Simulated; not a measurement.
# TaAl3, LDA: a self-consistent calculation at fixed positions

Program: an electronic-structure code (development build), plane waves with its own PAW datasets. The cell is a slab in vacuum. It was generated, and needn't be a real material.

## Input

Lengths are in Å, energies in eV and positions fractional. Keys for the starting density, mixing and convergence are left out.

```yaml
crystal:
  lattice:
    - [3.743519, 0.0, 0.0]
    - [-0.163137, 3.668697, 0.0]
    - [0.0, 0.0, 19.11019872]
  atoms:
    - { symbol: Ta, position: [0.816645, 0.902596, 0.54638048] }
    - { symbol: Al, position: [0.286214, 0.390379, 0.55521132] }
    - { symbol: Al, position: [0.86975, 0.392334, 0.44478868] }
    - { symbol: Al, position: [0.361938, 0.914211, 0.44532891] }
kpoints:
  mp_grid: { grid: [5, 5, 1], shift: [0.0, 0.0, 0.0] }
magnetization:
  spin_polarized: false
scf:
  occupations: { method: fermi_dirac }
  lower_state_search: "off"
hamiltonian:
  pseudopotentials: { kind: paw }
  xc: lda
efield:
  axis: 3
  dipole_correction: true
basis:
  ecutwfc: 420
```

## Result

- Free energy: -11218.4694 eV per cell, -2804.6174 eV per atom (its zero depends on the PAW datasets)
- Energy extrapolated to zero smearing: -11218.4327 eV per cell
- Valence electrons: 22
- k-points at the start of the run: 13
- Spin: not polarised

Electrons near each atom are the smooth valence density's integral over a sphere (radii in Å: Ta 1.40, Al 1.40). The spheres may overlap, only waves up to 11 Å⁻¹ are summed, and the values aren't ionic charges.

| Atom | Electrons |
|---|---|
| Ta 1 | 11.41 |
| Al 2 | 2.49 |
| Al 3 | 2.35 |
| Al 4 | 2.35 |

Long-wave Fourier components of the smooth valence density, as its integral over the cell times exp(-iG·r), in electrons:

| h k l | d, Å | Re | Im |
|---|---|---|---|
| 0 0 1 | 19.110 | -20.4 | 2.69 |
| 0 0 2 | 9.555 | 16.0 | -5.02 |
| 0 0 3 | 6.370 | -10.4 | 6.67 |
| 0 0 4 | 4.777 | 5.02 | -7.45 |
| 0 0 5 | 3.822 | -0.79 | 7.32 |
| 1 0 0 | 3.740 | 3.14 | 6.35 |
| 1 0 1 | 3.670 | -4.75 | -5.21 |
| 1 0 -1 | 3.670 | -1.22 | -6.92 |
| 0 1 0 | 3.669 | 5.86 | 3.80 |
| 0 1 1 | 3.603 | -6.70 | -2.08 |
| 0 1 -1 | 3.603 | -4.47 | -5.20 |
| 1 0 2 | 3.483 | 5.81 | 3.67 |
| 1 0 -2 | 3.483 | -0.76 | 6.82 |
| 0 1 2 | 3.425 | 6.88 | 0.25 |

This state isn't known to be the ground state.
